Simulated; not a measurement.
# Bi2O9SrTa2, PBE: a self-consistent calculation at fixed positions

Program: an electronic-structure code (development build), plane waves with its own PAW datasets. The cell is strained, with displaced atoms. It was generated, and needn't be a real material.

## Input

Lengths are in Å, energies in eV and positions fractional. Keys for the starting density, mixing and convergence are left out.

```yaml
crystal:
  lattice:
    - [-1.98408221, 1.9832532, 12.69203461]
    - [1.98292203, -1.98474157, 12.69208587]
    - [1.98358843, 1.98424779, -12.69226709]
  atoms:
    - { symbol: Bi, position: [0.20026136, 0.20623429, 0.00418449] }
    - { symbol: Bi, position: [0.81347023, 0.79617192, 0.00993665] }
    - { symbol: O, position: [0.48750725, 0.51338195, 0.00257213] }
    - { symbol: O, position: [0.36359279, 0.34747365, 0.01233631] }
    - { symbol: O, position: [0.64604104, 0.65388536, 0.99439634] }
    - { symbol: Sr, position: [0.99117249, 0.0098444, 0.00127268] }
    - { symbol: O, position: [0.73813872, 0.2286423, 0.47108591] }
    - { symbol: O, position: [0.22264275, 0.72677817, 0.44690404] }
    - { symbol: O, position: [0.60997069, 0.09727062, 0.551364] }
    - { symbol: O, position: [0.06847699, 0.58140394, 0.49877235] }
    - { symbol: O, position: [0.41404998, 0.925828, 0.49132334] }
    - { symbol: O, position: [0.92524583, 0.4341805, 0.50507818] }
    - { symbol: Ta, position: [0.44396999, 0.39769014, 0.01032199] }
    - { symbol: Ta, position: [0.6014121, 0.5946768, 0.02370606] }
kpoints:
  mp_grid: { grid: [5, 5, 6], shift: [0.0, 0.0, 0.0] }
magnetization:
  spin_polarized: false
scf:
  occupations: { method: fermi_dirac }
  lower_state_search: "off"
hamiltonian:
  pseudopotentials: { kind: paw }
  xc: pbe
basis:
  ecutwfc: 420
```

## Result

- Free energy: -53317.3245 eV per cell, -3808.3803 eV per atom (its zero depends on the PAW datasets)
- Energy extrapolated to zero smearing: -53317.3148 eV per cell
- Valence electrons: 120
- k-points at the start of the run: 76
- Spin: not polarised

Electrons near each atom are the smooth valence density's integral over a sphere (radii in Å: Bi 1.40, O 0.95, Sr 1.40, Ta 1.40). The spheres may overlap, only waves up to 11 Å⁻¹ are summed, and the values aren't ionic charges.

| Atom | Electrons |
|---|---|
| Bi 1 | 12.53 |
| Bi 2 | 12.52 |
| O 3 | 5.71 |
| O 4 | 5.87 |
| O 5 | 5.86 |
| Sr 6 | 8.04 |
| O 7 | 5.63 |
| O 8 | 5.65 |
| O 9 | 5.79 |
| O 10 | 5.79 |
| O 11 | 5.79 |
| O 12 | 5.80 |
| Ta 13 | 12.57 |
| Ta 14 | 12.45 |

Long-wave Fourier components of the smooth valence density, as the integral over the cell of the density times exp(-iG·r), in electrons:

| h k l | d, Å | Re | Im |
|---|---|---|---|
| 1 1 -1 | 12.692 | 2.19 | -0.14 |
| 2 2 -2 | 6.346 | 5.33 | 0.93 |
| 3 3 -3 | 4.231 | -21.4 | 1.11 |
| 0 1 -1 | 3.920 | -14.4 | -2.59 |
| 1 0 0 | 3.920 | -11.9 | 2.81 |
| 1 0 -1 | 3.919 | -13.1 | 0.71 |
| 0 1 0 | 3.919 | -13.5 | -0.49 |
| 1 2 -2 | 3.592 | -2.70 | -0.56 |
| 2 1 -1 | 3.592 | -3.51 | 0.15 |
| 2 1 -2 | 3.592 | -5.92 | -0.13 |
| 1 2 -1 | 3.591 | -3.57 | 0.08 |
| 4 4 -4 | 3.173 | -12.4 | 1.84 |
| 2 3 -3 | 3.126 | 26.0 | 2.47 |
| 3 2 -2 | 3.126 | 29.5 | -3.73 |

This state isn't known to be the ground state.
